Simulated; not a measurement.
# TmHg, PBE: a self-consistent calculation at fixed positions

Program: an electronic-structure code (development build), plane waves with its own PAW datasets. The cell is a known structure type with other elements put in, then strained and with its atoms displaced. It was generated, and needn't be a real material.

## Input

Lengths are in Å, energies in eV and positions fractional. Keys for the starting density, mixing and convergence are left out.

```yaml
crystal:
  lattice:
    - [3.564073, -0.105914, -0.041669]
    - [-0.105914, 3.789468, 0.030057]
    - [-0.041669, 0.030057, 3.590585]
  atoms:
    - { symbol: Tm, position: [0.959855, 0.986639, 0.958891] }
    - { symbol: Hg, position: [0.538623, 0.519239, 0.528373] }
kpoints:
  mp_grid: { grid: [5, 5, 5], shift: [0.5, 0.0, 0.5] }
magnetization:
  spin_polarized: false
scf:
  occupations: { method: fermi_dirac }
  lower_state_search: "off"
hamiltonian:
  pseudopotentials: { kind: paw }
  xc: pbe
basis:
  ecutwfc: 420
```

## Result

- Free energy: -26725.6155 eV per cell, -13362.8078 eV per atom (its zero depends on the PAW datasets)
- Energy extrapolated to zero smearing: -26725.4380 eV per cell
- Valence electrons: 43
- k-points at the start of the run: 63
- Spin: not polarised

Electrons near each atom are the smooth valence density's integral over a sphere (radii in Å: Tm 1.40, Hg 1.40). The spheres may overlap, only waves up to 11 Å⁻¹ are summed, and the values aren't ionic charges.

| Atom | Electrons |
|---|---|
| Tm 1 | 20.94 |
| Hg 2 | 18.72 |

Long-wave Fourier components of the smooth valence density, as the integral over the cell of the density times exp(-iG·r), in electrons:

| h k l | d, Å | Re | Im |
|---|---|---|---|
| 0 1 0 | 3.784 | 3.04 | 3.28 |
| 0 0 1 | 3.590 | 2.69 | 6.98 |
| 1 0 0 | 3.559 | 2.91 | 7.75 |
| 1 -1 0 | 2.670 | 25.6 | 1.10 |
| 0 1 1 | 2.624 | 24.2 | 1.62 |
| 0 1 -1 | 2.585 | 24.9 | -1.88 |
| 1 0 -1 | 2.556 | 24.9 | -0.78 |
| 1 1 0 | 2.522 | 23.2 | 0.91 |
| 1 0 1 | 2.499 | 21.8 | 2.59 |
| 1 -1 -1 | 2.171 | 3.94 | -1.63 |
| 1 -1 1 | 2.115 | 3.29 | 7.60 |
| 1 1 -1 | 2.069 | 4.13 | 2.44 |
| 1 1 1 | 2.058 | 3.14 | 10.9 |
| 0 2 0 | 1.892 | 17.7 | 0.15 |

This state isn't known to be the ground state. Spin polarisation was switched off, and a magnetic state may lie much lower.
